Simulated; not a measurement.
# BeIrF6, a composed functional: a self-consistent calculation at fixed positions

Program: an electronic-structure code (development build), plane waves with its own PAW datasets. The cell is a known structure type with other elements put in, at an estimated volume. It was generated, and needn't be a real material.

## Input

Lengths are in Å, energies in eV and positions fractional. Keys for the starting density, mixing and convergence are left out.

```yaml
crystal:
  lattice:
    - [2.47682786, 4.28999209, 0.0]
    - [-2.47682786, 4.28999209, 0.0]
    - [-2.47682786, 1.42999439, 4.44524227]
  atoms:
    - { symbol: Be, position: [0.5, 0.0, 0.5] }
    - { symbol: Ir, position: [0.0, 0.0, 0.0] }
    - { symbol: F, position: [0.238, 0.1248, 0.7609] }
    - { symbol: F, position: [0.6372, 0.4771, 0.7609] }
    - { symbol: F, position: [0.8857, 0.8763, 0.7609] }
    - { symbol: F, position: [0.762, 0.8752, 0.2391] }
    - { symbol: F, position: [0.3628, 0.5229, 0.2391] }
    - { symbol: F, position: [0.1143, 0.1237, 0.2391] }
kpoints:
  mp_grid: { grid: [5, 5, 4], shift: [0.0, 0.0, 0.0] }
magnetization:
  spin_polarized: false
scf:
  occupations: { method: tetrahedron }
  lower_state_search: "off"
hamiltonian:
  pseudopotentials: { kind: paw }
  xc:
    exchange: { pbe: { weight: 1.0, kappa: 0.699, mu: 0.1733 } }
    correlation: pbe
basis:
  ecutwfc: 420
```

## Result

- Free energy: -16770.6829 eV per cell, -2096.3354 eV per atom (its zero depends on the PAW datasets)
- Valence electrons: 61
- k-points at the start of the run: 51
- Spin: not polarised

Electrons near each atom are the smooth valence density's integral over a sphere (radii in Å: Be 1.31, Ir 1.40, F 0.96). The spheres may overlap, only waves up to 11 Å⁻¹ are summed, and the values aren't ionic charges.

| Atom | Electrons |
|---|---|
| Be 1 | 1.55 |
| Ir 2 | 17.70 |
| F 3 | 6.79 |
| F 4 | 6.78 |
| F 5 | 6.79 |
| F 6 | 6.79 |
| F 7 | 6.78 |
| F 8 | 6.79 |

Long-wave Fourier components of the smooth valence density, as its integral over the cell times exp(-iG·r), in electrons:

| h k l | d, Å | Re | Im |
|---|---|---|---|
| 0 0 1 | 4.445 | 14.5 | 0.00 |
| 1 0 0 | 4.084 | 13.7 | 0.00 |
| 0 1 1 | 4.084 | 13.7 | 0.00 |
| 1 1 0 | 4.084 | 13.7 | 0.00 |
| 1 0 -1 | 3.608 | 16.8 | 0.00 |
| 0 1 0 | 3.608 | 16.8 | 0.00 |
| 1 1 1 | 3.608 | 16.8 | 0.00 |
| 1 0 1 | 2.632 | 4.57 | 0.00 |
| 0 1 2 | 2.632 | 4.57 | 0.00 |
| 1 1 -1 | 2.632 | 4.57 | 0.00 |
| 1 -1 -1 | 2.477 | -5.38 | 0.00 |
| 2 1 0 | 2.477 | -5.38 | 0.00 |
| 1 2 1 | 2.477 | -5.38 | 0.00 |
| 0 1 -1 | 2.265 | 5.97 | 0.00 |

This state isn't known to be the ground state.
